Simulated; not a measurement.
# NaAlSe2, r2SCAN: a self-consistent calculation at fixed positions

Program: an electronic-structure code (development build), plane waves with its own PAW datasets. The cell is a known structure type with other elements put in, at an estimated volume. It was generated, and needn't be a real material.

## Input

Lengths are in Å, energies in eV and positions fractional. Keys for the starting density, mixing and convergence are left out.

```yaml
crystal:
  lattice:
    - [1.901167, 3.292911, 0.0]
    - [-1.901167, 3.292911, 0.0]
    - [0.0, -2.195274, 6.872248]
  atoms:
    - { symbol: Na, position: [0.5, 0.5, 0.5] }
    - { symbol: Al, position: [0.0, 0.0, 0.0] }
    - { symbol: Se, position: [0.2655, 0.2655, 0.7965] }
    - { symbol: Se, position: [0.7345, 0.7345, 0.2035] }
kpoints:
  mp_grid: { grid: [6, 6, 3], shift: [0.0, 0.0, 0.5] }
magnetization:
  spin_polarized: false
scf:
  occupations: { method: fermi_dirac }
  lower_state_search: "off"
hamiltonian:
  pseudopotentials: { kind: paw }
  xc: r2scan
basis:
  ecutwfc: 500
```

## Result

- Free energy: -12989.9447 eV per cell, -3247.4862 eV per atom (its zero depends on the PAW datasets)
- Energy extrapolated to zero smearing: -12989.9447 eV per cell
- Valence electrons: 44
- k-points at the start of the run: 34
- Spin: not polarised

Electrons near each atom are the smooth valence density's integral over a sphere (radii in Å: Na 1.40, Al 1.40, Se 1.40). The spheres may overlap, only waves up to 11 Å⁻¹ are summed, and the values aren't ionic charges.

| Atom | Electrons |
|---|---|
| Na 1 | 8.24 |
| Al 2 | 1.97 |
| Se 3 | 15.21 |
| Se 4 | 15.21 |

Long-wave Fourier components of the smooth valence density, as the integral over the cell of the density times exp(-iG·r), in electrons:

| h k l | d, Å | Re | Im |
|---|---|---|---|
| 0 0 1 | 6.872 | 2.37 | 0.00 |
| 0 0 2 | 3.436 | -12.1 | 0.00 |
| 0 1 0 | 3.252 | -8.50 | 0.00 |
| 1 0 0 | 3.252 | -8.50 | 0.00 |
| 1 1 -1 | 3.252 | -8.50 | 0.00 |
| 0 1 -1 | 3.137 | -14.9 | 0.00 |
| 1 0 -1 | 3.137 | -14.9 | 0.00 |
| 1 1 0 | 3.137 | -14.9 | 0.00 |
| 0 1 1 | 2.775 | 25.9 | 0.00 |
| 1 0 1 | 2.775 | 25.9 | 0.00 |
| 1 1 -2 | 2.775 | 25.9 | 0.00 |
| 0 1 -2 | 2.573 | -15.3 | 0.00 |
| 1 0 -2 | 2.573 | -15.3 | 0.00 |
| 1 1 1 | 2.573 | -15.3 | 0.00 |

This state isn't known to be the ground state.
